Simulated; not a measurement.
# BrYSe4Bi2, r2SCAN: a self-consistent calculation at fixed positions

Program: an electronic-structure code (development build), plane waves with its own PAW datasets. The cell is a known structure type with other elements put in, then strained and with its atoms displaced. It was generated, and needn't be a real material.

## Input

Lengths are in Å, energies in eV and positions fractional. Keys for the starting density, mixing and convergence are left out.

```yaml
crystal:
  lattice:
    - [4.547501, -0.004039, -0.005035]
    - [-0.004039, 4.548991, -0.008345]
    - [-0.011902, -0.019729, 10.779404]
  atoms:
    - { symbol: Br, position: [0.054903, 0.015488, 0.489493] }
    - { symbol: "Y", position: [0.046927, 0.047458, 0.99377] }
    - { symbol: Se, position: [0.509136, 0.032177, 0.831522] }
    - { symbol: Se, position: [0.993364, 0.489942, 0.835603] }
    - { symbol: Se, position: [0.572159, 0.992134, 0.143395] }
    - { symbol: Se, position: [0.006853, 0.556023, 0.165548] }
    - { symbol: Bi, position: [0.484557, 0.545649, 0.733111] }
    - { symbol: Bi, position: [0.509044, 0.457994, 0.283022] }
kpoints:
  mp_grid: { grid: [4, 4, 2], shift: [0.0, 0.0, 0.0] }
magnetization:
  spin_polarized: false
scf:
  occupations: { method: fermi_dirac }
  lower_state_search: "off"
hamiltonian:
  pseudopotentials: { kind: paw }
  xc: r2scan
basis:
  ecutwfc: 500
```

## Result

- Free energy: -53390.8246 eV per cell, -6673.8531 eV per atom (its zero depends on the PAW datasets)
- Energy extrapolated to zero smearing: -53390.8114 eV per cell
- Valence electrons: 112
- k-points at the start of the run: 20
- Spin: not polarised

Electrons near each atom are the smooth valence density's integral over a sphere (radii in Å: Br 1.40, Y 1.40, Se 1.40, Bi 1.40). The spheres may overlap, only waves up to 11 Å⁻¹ are summed, and the values aren't ionic charges.

| Atom | Electrons |
|---|---|
| Br 1 | 6.00 |
| Y 2 | 8.94 |
| Se 3 | 15.45 |
| Se 4 | 15.43 |
| Se 5 | 15.28 |
| Se 6 | 15.26 |
| Bi 7 | 13.00 |
| Bi 8 | 12.76 |

Long-wave Fourier components of the smooth valence density, as its integral over the cell times exp(-iG·r), in electrons:

| h k l | d, Å | Re | Im |
|---|---|---|---|
| 0 0 1 | 10.779 | 32.0 | 1.48 |
| 0 0 2 | 5.390 | -32.6 | 2.03 |
| 0 1 0 | 4.549 | -8.13 | -0.75 |
| 1 0 0 | 4.548 | -8.36 | 2.29 |
| 0 1 -1 | 4.197 | 5.05 | -0.65 |
| 1 0 -1 | 4.193 | 0.98 | 5.70 |
| 1 0 1 | 4.187 | 9.77 | 0.96 |
| 0 1 1 | 4.186 | 8.76 | -0.29 |
| 0 0 3 | 3.593 | -36.8 | -6.59 |
| 0 1 -2 | 3.483 | 19.7 | -0.02 |
| 1 0 -2 | 3.479 | 19.9 | -3.71 |
| 1 0 2 | 3.472 | 26.9 | -4.55 |
| 0 1 2 | 3.470 | 36.6 | -6.04 |
| 1 -1 0 | 3.219 | -19.2 | 0.37 |

This state isn't known to be the ground state.
